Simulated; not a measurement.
# S2PtRb2, r2SCAN: a self-consistent calculation at fixed positions

Program: an electronic-structure code (development build), plane waves with its own PAW datasets. The cell is strained, with displaced atoms. It was generated, and needn't be a real material.

## Input

Lengths are in Å, energies in eV and positions fractional. Keys for the starting density, mixing and convergence are left out.

```yaml
crystal:
  lattice:
    - [-0.055305, 0.010522, 3.744551]
    - [4.78757, -3.524972, 1.786701]
    - [4.951811, 3.671657, -1.936662]
  atoms:
    - { symbol: S, position: [0.748699, 0.788644, 0.234869] }
    - { symbol: S, position: [0.319152, 0.215652, 0.806865] }
    - { symbol: Pt, position: [0.009459, 0.021871, 0.99371] }
    - { symbol: Rb, position: [0.459047, 0.692734, 0.667869] }
    - { symbol: Rb, position: [0.481626, 0.336056, 0.315839] }
kpoints:
  mp_grid: { grid: [5, 3, 3], shift: [0.5, 0.5, 0.0] }
magnetization:
  spin_polarized: false
scf:
  occupations: { method: fermi_dirac }
  lower_state_search: "off"
hamiltonian:
  pseudopotentials: { kind: paw }
  xc: r2scan
basis:
  ecutwfc: 500
```

## Result

- Free energy: -20909.4914 eV per cell, -4181.8983 eV per atom (its zero depends on the PAW datasets)
- Energy extrapolated to zero smearing: -20909.4911 eV per cell
- Valence electrons: 48
- k-points at the start of the run: 23
- Spin: not polarised

Electrons near each atom are the smooth valence density's integral over a sphere (radii in Å: S 1.32, Pt 1.40, Rb 1.40). The spheres may overlap, only waves up to 11 Å⁻¹ are summed, and the values aren't ionic charges.

| Atom | Electrons |
|---|---|
| S 1 | 5.33 |
| S 2 | 5.51 |
| Pt 3 | 17.06 |
| Rb 4 | 7.49 |
| Rb 5 | 7.49 |

Long-wave Fourier components of the smooth valence density, as the integral over the cell of the density times exp(-iG·r), in electrons:

| h k l | d, Å | Re | Im |
|---|---|---|---|
| 0 0 1 | 5.877 | 11.5 | -0.02 |
| 0 1 0 | 5.709 | 11.5 | -1.59 |
| 0 1 1 | 4.866 | 15.7 | -2.42 |
| 0 1 -1 | 3.602 | 16.2 | -4.38 |
| 1 0 -1 | 3.530 | 9.36 | -0.15 |
| 1 1 0 | 3.459 | 10.4 | -0.42 |
| 1 0 0 | 3.330 | 1.40 | -2.16 |
| 1 1 -1 | 3.313 | 0.85 | -3.10 |
| 0 1 2 | 2.992 | 19.8 | -0.83 |
| 0 0 2 | 2.938 | 1.32 | 1.54 |
| 0 2 1 | 2.925 | 19.0 | -3.64 |
| 0 2 0 | 2.854 | 0.86 | -1.82 |
| 1 0 -2 | 2.792 | 14.0 | -1.04 |
| 1 -1 -1 | 2.765 | 14.0 | 1.55 |

This state isn't known to be the ground state.
